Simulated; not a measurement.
# NH3, PBE: a self-consistent calculation at fixed positions

Program: an electronic-structure code (development build), plane waves with its own PAW datasets. The system is an isolated atom, molecule or cluster in a periodic box.

## Input

Lengths are in Å, energies in eV and positions fractional. Keys for the starting density, mixing and convergence are left out.

```yaml
crystal:
  lattice:
    - [10.402737, 0.0, 0.0]
    - [0.0, 10.717326, 0.0]
    - [0.0, 0.0, 10.410367]
  atoms:
    - { symbol: "N", position: [0.480417102, 0.511208098, 0.529972837] }
    - { symbol: H, position: [0.445184068, 0.547579076, 0.444857759] }
    - { symbol: H, position: [0.516061592, 0.43211641, 0.524209785] }
    - { symbol: H, position: [0.554815932, 0.56788359, 0.555142241] }
kpoints:
  mp_grid: { grid: [1, 1, 1], shift: [0.0, 0.0, 0.0] }
magnetization:
  spin_polarized: false
scf:
  occupations: { method: gaussian, width: 0.0524 }
  lower_state_search: "off"
hamiltonian:
  pseudopotentials: { kind: paw }
  xc: pbe
basis:
  ecutwfc: 420
```

## Result

- Free energy: -432.3711 eV per cell, -108.0928 eV per atom (its zero depends on the PAW datasets)
- Energy extrapolated to zero smearing: -432.3711 eV per cell
- Valence electrons: 8
- k-points at the start of the run: 1
- Spin: not polarised

Electrons near each atom are the smooth valence density's integral over a sphere (radii in Å: N 1.02, H 0.66). The spheres may overlap, only waves up to 11 Å⁻¹ are summed, and the values aren't ionic charges.

| Atom | Electrons |
|---|---|
| N 1 | 5.52 |
| H 2 | 0.92 |
| H 3 | 1.15 |
| H 4 | 0.96 |

Long-wave Fourier components of the smooth valence density, as its integral over the cell times exp(-iG·r), in electrons:

| h k l | d, Å | Re | Im |
|---|---|---|---|
| 0 1 0 | 10.717 | -7.55 | 0.62 |
| 0 0 1 | 10.410 | -7.48 | 1.15 |
| 1 0 0 | 10.403 | -7.55 | -0.61 |
| 0 1 1 | 7.467 | 7.00 | -1.65 |
| 0 1 -1 | 7.467 | 7.13 | 0.53 |
| 1 1 0 | 7.465 | 7.17 | 0.04 |
| 1 -1 0 | 7.465 | 7.08 | 1.16 |
| 1 0 1 | 7.359 | 7.07 | -0.53 |
| 1 0 -1 | 7.359 | 7.06 | 1.66 |
| 1 1 1 | 6.066 | -6.68 | 0.95 |
| 1 1 -1 | 6.066 | -6.77 | -1.04 |
| 1 -1 1 | 6.066 | -6.70 | 0.00 |
| 1 -1 -1 | 6.066 | -6.57 | -2.13 |
| 0 2 0 | 5.359 | 6.35 | -1.09 |

This state isn't known to be the ground state.
